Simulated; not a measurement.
# V, PBE: a self-consistent calculation at fixed positions

Program: an electronic-structure code (development build), plane waves with its own PAW datasets. The cell is a known structure type with other elements put in, then strained and with its atoms displaced. It was generated, and needn't be a real material.

## Input

Lengths are in Å, energies in eV and positions fractional. Keys for the starting density, mixing and convergence are left out.

```yaml
crystal:
  lattice:
    - [-1.47309, 1.476861, 1.499146]
    - [1.481408, -1.471663, 1.502266]
    - [1.511933, 1.510507, -1.493948]
  atoms:
    - { symbol: V, position: [0.971359, 0.056965, 0.031151] }
kpoints:
  mp_grid: { grid: [8, 8, 8], shift: [0.0, 0.0, 0.5] }
magnetization:
  spin_polarized: false
scf:
  occupations: { method: fermi_dirac }
  lower_state_search: "off"
hamiltonian:
  pseudopotentials: { kind: paw }
  xc: pbe
basis:
  ecutwfc: 420
```

## Result

- Free energy: -2912.4383 eV per cell, -2912.4383 eV per atom (its zero depends on the PAW datasets)
- Energy extrapolated to zero smearing: -2912.4088 eV per cell
- Valence electrons: 13
- k-points at the start of the run: 256
- Spin: not polarised

Electrons near each atom are the smooth valence density's integral over a sphere (radii in Å: V 1.40). The spheres may overlap, only waves up to 11 Å⁻¹ are summed, and the values aren't ionic charges.

| Atom | Electrons |
|---|---|
| V 1 | 12.52 |

Long-wave Fourier components of the smooth valence density, as its integral over the cell times exp(-iG·r), in electrons:

| h k l | d, Å | Re | Im |
|---|---|---|---|
| 0 0 1 | 2.142 | 6.01 | -1.19 |
| 0 1 0 | 2.125 | 5.68 | -2.12 |
| 1 0 0 | 2.121 | 5.95 | 1.08 |
| 0 1 -1 | 2.114 | 5.95 | -0.97 |
| 1 0 -1 | 2.113 | 5.61 | 2.21 |
| 1 -1 0 | 2.087 | 5.10 | 3.04 |
| 1 1 -1 | 1.501 | 3.74 | 0.07 |
| 1 -1 -1 | 1.496 | 2.76 | 2.49 |
| 1 -1 1 | 1.493 | 3.49 | 1.24 |
| 0 1 1 | 1.236 | 2.08 | -1.29 |
| 1 0 1 | 1.234 | 2.44 | -0.04 |
| 1 1 0 | 1.233 | 2.39 | -0.43 |
| 1 0 -2 | 1.230 | 2.03 | 1.31 |
| 0 1 -2 | 1.229 | 2.41 | 0.08 |

This state isn't known to be the ground state.
